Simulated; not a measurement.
# VF6Ca2Na, PBE +U: a self-consistent calculation at fixed positions

Program: an electronic-structure code (development build), plane waves with its own PAW datasets. The cell is a known structure type with other elements put in, at an estimated volume. It was generated, and needn't be a real material.

## Input

Lengths are in Å, energies in eV and positions fractional. Keys for the starting density, mixing and convergence are left out.

```yaml
crystal:
  lattice:
    - [0.0, 3.97850008, 3.97850008]
    - [3.97850008, 0.0, 3.97850008]
    - [3.97850008, 3.97850008, 0.0]
  atoms:
    - { symbol: V, position: [0.0, 0.0, 0.0] }
    - { symbol: F, position: [0.7707, 0.2293, 0.2293] }
    - { symbol: F, position: [0.2293, 0.7707, 0.2293] }
    - { symbol: F, position: [0.2293, 0.7707, 0.7707] }
    - { symbol: F, position: [0.7707, 0.2293, 0.7707] }
    - { symbol: F, position: [0.2293, 0.2293, 0.7707] }
    - { symbol: F, position: [0.7707, 0.7707, 0.2293] }
    - { symbol: Ca, position: [0.25, 0.25, 0.25] }
    - { symbol: Ca, position: [0.75, 0.75, 0.75] }
    - { symbol: Na, position: [0.5, 0.5, 0.5] }
kpoints:
  mp_grid: { grid: [4, 4, 4], shift: [0.0, 0.0, 0.0] }
magnetization:
  spin_polarized: true
scf:
  occupations: { method: fermi_dirac }
hamiltonian:
  pseudopotentials: { kind: paw }
  xc: pbe
  hubbard:
    projectors: all-electron-ortho-atomic
    sites: [{ species: V, l: d, u_eff: 1.46 }, { species: F, l: p, u_eff: 0.0 }]
    v: [{ species: [V, F], l: [d, p], v: 0.41, r_cut: 2.189 }]
basis:
  ecutwfc: 420
```

## Result

- Free energy: -12890.2192 eV per cell, -1289.0219 eV per atom (its zero depends on the PAW datasets)
- Energy extrapolated to zero smearing: -12890.1743 eV per cell
- Valence electrons: 84
- k-points at the start of the run: 8
- Spin: collinear
- Total spin moment of the cell: about 3.4 μB

Electrons near each atom are the smooth valence density's integral over a sphere (radii in Å: V 1.40, F 0.96, Ca 1.40, Na 1.40). The spheres may overlap, only waves up to 11 Å⁻¹ are summed, and the values aren't ionic charges. The spin moments are the program's own, from other spheres that don't overlap.

| Atom | Electrons | Spin moment, μB |
|---|---|---|
| V 1 | 14.72 | 1.84 |
| F 2 | 6.79 | 0.02 |
| F 3 | 6.79 | 0.02 |
| F 4 | 6.79 | 0.02 |
| F 5 | 6.79 | 0.02 |
| F 6 | 6.79 | 0.02 |
| F 7 | 6.79 | 0.02 |
| Ca 8 | 8.35 | 0.14 |
| Ca 9 | 8.35 | 0.14 |
| Na 10 | 8.83 | 0.00 |

Long-wave Fourier components of the smooth valence density, as its integral over the cell times exp(-iG·r), in electrons:

| h k l | d, Å | Re | Im |
|---|---|---|---|
| 1 1 1 | 4.594 | 7.76 | 0.00 |
| 0 0 1 | 4.594 | 7.76 | 0.00 |
| 0 1 0 | 4.594 | 7.76 | 0.00 |
| 1 0 0 | 4.594 | 7.76 | 0.00 |
| 0 1 1 | 3.978 | 16.4 | 0.00 |
| 1 0 1 | 3.978 | 16.4 | 0.00 |
| 1 1 0 | 3.978 | 16.4 | 0.00 |
| 0 1 -1 | 2.813 | 15.3 | 0.00 |
| 1 0 -1 | 2.813 | 15.3 | 0.00 |
| 1 1 2 | 2.813 | 15.3 | 0.00 |
| 1 2 1 | 2.813 | 15.3 | 0.00 |
| 1 -1 0 | 2.813 | 15.3 | 0.00 |
| 2 1 1 | 2.813 | 15.3 | 0.00 |
| 1 2 2 | 2.399 | -0.04 | 0.00 |

This state isn't known to be the ground state.
